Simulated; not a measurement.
# Na2As4In2K4, r2SCAN: a self-consistent calculation at fixed positions

Program: an electronic-structure code (development build), plane waves with its own PAW datasets. The cell is strained, with displaced atoms. It was generated, and needn't be a real material.

## Input

Lengths are in Å, energies in eV and positions fractional. Keys for the starting density, mixing and convergence are left out.

```yaml
crystal:
  lattice:
    - [-0.007917, 0.114774, 6.641888]
    - [6.790108, -0.038372, -0.007903]
    - [3.355693, 7.425142, -3.195551]
  atoms:
    - { symbol: Na, position: [0.246832, 0.998097, 0.991662] }
    - { symbol: Na, position: [0.771993, 0.014537, 0.022611] }
    - { symbol: As, position: [0.618486, 0.61955, 0.221905] }
    - { symbol: As, position: [0.400496, 0.3483, 0.800145] }
    - { symbol: As, position: [0.873431, 0.858711, 0.767885] }
    - { symbol: As, position: [0.12568, 0.179737, 0.204829] }
    - { symbol: In, position: [0.753486, 0.494327, 0.992443] }
    - { symbol: In, position: [0.273545, 0.496344, 0.018647] }
    - { symbol: K, position: [0.844157, 0.413293, 0.634511] }
    - { symbol: K, position: [0.161699, 0.605398, 0.335359] }
    - { symbol: K, position: [0.680163, 0.063097, 0.343571] }
    - { symbol: K, position: [0.306844, 0.899816, 0.666072] }
kpoints:
  mp_grid: { grid: [3, 3, 3], shift: [0.0, 0.5, 0.0] }
magnetization:
  spin_polarized: false
scf:
  occupations: { method: fermi_dirac }
  lower_state_search: "off"
hamiltonian:
  pseudopotentials: { kind: paw }
  xc: r2scan
basis:
  ecutwfc: 500
```

## Result

- Free energy: -39836.1366 eV per cell, -3319.6781 eV per atom (its zero depends on the PAW datasets)
- Energy extrapolated to zero smearing: -39836.1363 eV per cell
- Valence electrons: 140
- k-points at the start of the run: 14
- Spin: not polarised

Electrons near each atom are the smooth valence density's integral over a sphere (radii in Å: Na 1.40, As 1.40, In 1.40, K 1.40). The spheres may overlap, only waves up to 11 Å⁻¹ are summed, and the values aren't ionic charges.

| Atom | Electrons |
|---|---|
| Na 1 | 8.38 |
| Na 2 | 8.36 |
| As 3 | 14.06 |
| As 4 | 14.05 |
| As 5 | 13.98 |
| As 6 | 14.11 |
| In 7 | 11.38 |
| In 8 | 11.45 |
| K 9 | 7.86 |
| K 10 | 7.84 |
| K 11 | 7.85 |
| K 12 | 7.85 |

Long-wave Fourier components of the smooth valence density, as the integral over the cell of the density times exp(-iG·r), in electrons:

| h k l | d, Å | Re | Im |
|---|---|---|---|
| 0 0 1 | 7.498 | 34.7 | -2.11 |
| 0 1 0 | 6.212 | -8.81 | -2.63 |
| 0 1 1 | 6.159 | -9.33 | -0.63 |
| 1 0 0 | 6.150 | 0.24 | 1.00 |
| 1 0 -1 | 5.995 | -2.25 | -3.35 |
| 1 -1 -1 | 4.752 | 1.69 | -0.28 |
| 1 1 0 | 4.742 | 0.44 | 0.65 |
| 1 -1 0 | 4.074 | 26.8 | -0.73 |
| 1 0 1 | 4.061 | -3.43 | -3.27 |
| 0 1 -1 | 4.048 | -2.78 | -9.42 |
| 1 1 1 | 4.038 | -21.4 | 2.13 |
| 0 1 2 | 4.004 | -3.82 | -3.39 |
| 1 1 -1 | 3.978 | 23.6 | -2.20 |
| 1 -1 -2 | 3.956 | -31.2 | 0.15 |

This state isn't known to be the ground state.
